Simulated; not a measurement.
# O2Pd2H6, a composed functional: a self-consistent calculation at fixed positions

Program: an electronic-structure code (development build), plane waves with its own PAW datasets. The cell is a known structure type with other elements put in, at an estimated volume. It was generated, and needn't be a real material.

## Input

Lengths are in Å, energies in eV and positions fractional. Keys for the starting density, mixing and convergence are left out.

```yaml
crystal:
  lattice:
    - [3.381761, 0.0, 0.0]
    - [0.0, 5.580898, 0.0]
    - [-0.593061, 0.0, 5.276414]
  atoms:
    - { symbol: O, position: [0.56076, 0.25, 0.32661] }
    - { symbol: O, position: [0.43924, 0.75, 0.67339] }
    - { symbol: Pd, position: [0.0, 0.0, 0.0] }
    - { symbol: Pd, position: [0.0, 0.5, 0.0] }
    - { symbol: H, position: [0.2979, 0.0407, 0.2873] }
    - { symbol: H, position: [0.7021, 0.5407, 0.7127] }
    - { symbol: H, position: [0.7021, 0.9593, 0.7127] }
    - { symbol: H, position: [0.2979, 0.4593, 0.2873] }
    - { symbol: H, position: [0.7088, 0.25, 0.0602] }
    - { symbol: H, position: [0.2912, 0.75, 0.9398] }
kpoints:
  mp_grid: { grid: [4, 2, 2], shift: [0, 0, 0] }
magnetization:
  spin_polarized: false
scf:
  occupations: { method: fermi_dirac }
hamiltonian:
  pseudopotentials: { kind: paw }
  xc:
    exchange: pbe
    correlation: pbe
    exx: { coeff: 0.396, omega: 0.325 }
basis:
  ecutwfc: 420
```

## Result

The hybrid ran on the mesh above. Its free energy and density were then corrected to a 5×3×4 mesh, by adding the change that a PBE run showed between the two meshes.

- Free energy: -15171.7557 eV per cell, -1517.1756 eV per atom (its zero depends on the PAW datasets)
- Valence electrons: 54
- k-points at the start of the run: 12
- Spin: not polarised

Electrons near each atom are the smooth valence density's integral over a sphere (radii in Å: O 0.95, Pd 1.40, H 0.66). The spheres may overlap, only waves up to 11 Å⁻¹ are summed, and the values aren't ionic charges.

| Atom | Electrons |
|---|---|
| O 1 | 5.43 |
| O 2 | 5.43 |
| Pd 3 | 17.46 |
| Pd 4 | 17.46 |
| H 5 | 0.52 |
| H 6 | 0.52 |
| H 7 | 0.52 |
| H 8 | 0.52 |
| H 9 | 0.61 |
| H 10 | 0.61 |

Long-wave Fourier components of the smooth valence density, as its integral over the cell times exp(-iG·r), in electrons:

| h k l | d, Å | Re | Im |
|---|---|---|---|
| 0 0 1 | 5.276 | 26.6 | 0.00 |
| 0 1 1 | 3.834 | -10.0 | 0.00 |
| 0 1 -1 | 3.834 | 10.0 | 0.00 |
| 1 0 0 | 3.361 | 15.6 | 0.00 |
| 1 0 -1 | 2.990 | 25.7 | 0.00 |
| 1 1 0 | 2.879 | 3.82 | 0.00 |
| 1 -1 0 | 2.879 | -3.82 | 0.00 |
| 0 2 0 | 2.790 | 14.1 | 0.00 |
| 1 0 1 | 2.701 | 26.0 | 0.00 |
| 0 0 2 | 2.638 | 15.6 | 0.00 |
| 1 1 -1 | 2.635 | -7.07 | 0.00 |
| 1 -1 -1 | 2.635 | 7.07 | 0.00 |
| 0 2 1 | 2.467 | 21.9 | 0.00 |
| 0 2 -1 | 2.467 | 21.9 | 0.00 |

This state isn't known to be the ground state.
